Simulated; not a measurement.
# Ge4As2S4, a composed functional: a self-consistent calculation at fixed positions

Program: an electronic-structure code (development build), plane waves with its own PAW datasets. The cell is a known structure type with other elements put in, then strained and with its atoms displaced. It was generated, and needn't be a real material.

## Input

Lengths are in Å, energies in eV and positions fractional. Keys for the starting density, mixing and convergence are left out.

```yaml
crystal:
  lattice:
    - [0.016096, 3.805508, 0.020695]
    - [5.153975, -1.8809, 0.143833]
    - [-0.361284, 1.84351, -11.137963]
  atoms:
    - { symbol: Ge, position: [0.000903, 0.737671, 0.831121] }
    - { symbol: Ge, position: [0.074915, 0.228639, 0.1771] }
    - { symbol: Ge, position: [0.840317, 0.217585, 0.589966] }
    - { symbol: Ge, position: [0.150597, 0.785413, 0.377209] }
    - { symbol: As, position: [0.405887, 0.752185, 0.97154] }
    - { symbol: As, position: [0.578336, 0.233408, 0.004377] }
    - { symbol: S, position: [0.203969, 0.163792, 0.749239] }
    - { symbol: S, position: [0.800796, 0.827005, 0.214854] }
    - { symbol: S, position: [0.608117, 0.781933, 0.601438] }
    - { symbol: S, position: [0.428561, 0.219522, 0.416853] }
kpoints:
  mp_grid: { grid: [3, 2, 1], shift: [0, 0, 0] }
magnetization:
  spin_polarized: false
scf:
  occupations: { method: fermi_dirac }
hamiltonian:
  pseudopotentials: { kind: paw }
  xc:
    exchange: hjs_pbesol
    correlation: pbesol
    exx: { coeff: 0.242, omega: 0.278 }
basis:
  ecutwfc: 420
```

## Result

The hybrid ran on the mesh above. Its free energy and density were then corrected to a 5×4×2 mesh, by adding the change that a PBEsol run showed between the two meshes.

- Free energy: -30273.2110 eV per cell, -3027.3211 eV per atom (its zero depends on the PAW datasets)
- Valence electrons: 110
- k-points at the start of the run: 4
- Spin: not polarised

Electrons near each atom are the smooth valence density's integral over a sphere (radii in Å: Ge 1.40, As 1.40, S 1.32). The spheres may overlap, only waves up to 11 Å⁻¹ are summed, and the values aren't ionic charges.

| Atom | Electrons |
|---|---|
| Ge 1 | 12.73 |
| Ge 2 | 12.82 |
| Ge 3 | 12.68 |
| Ge 4 | 12.61 |
| As 5 | 14.02 |
| As 6 | 13.83 |
| S 7 | 5.18 |
| S 8 | 5.37 |
| S 9 | 5.18 |
| S 10 | 5.25 |

Long-wave Fourier components of the smooth valence density, as its integral over the cell times exp(-iG·r), in electrons:

| h k l | d, Å | Re | Im |
|---|---|---|---|
| 0 0 1 | 11.132 | 11.9 | 0.36 |
| 0 0 2 | 5.566 | 11.8 | 3.19 |
| 0 1 0 | 5.154 | 13.3 | 0.23 |
| 0 1 -1 | 4.793 | 3.19 | 5.33 |
| 0 1 1 | 4.569 | -9.28 | 0.68 |
| 0 1 -2 | 3.906 | 33.7 | -2.14 |
| 0 0 3 | 3.711 | 7.40 | 8.28 |
| 0 1 2 | 3.668 | -34.9 | -6.63 |
| 1 0 0 | 3.551 | 8.98 | -4.81 |
| 1 -1 1 | 3.522 | 3.45 | -7.09 |
| 1 0 1 | 3.516 | -23.0 | -6.04 |
| 1 -1 0 | 3.509 | -13.0 | -2.87 |
| 1 0 -1 | 3.264 | -4.17 | -1.96 |
| 1 -1 2 | 3.225 | 7.86 | -7.02 |

This state isn't known to be the ground state.
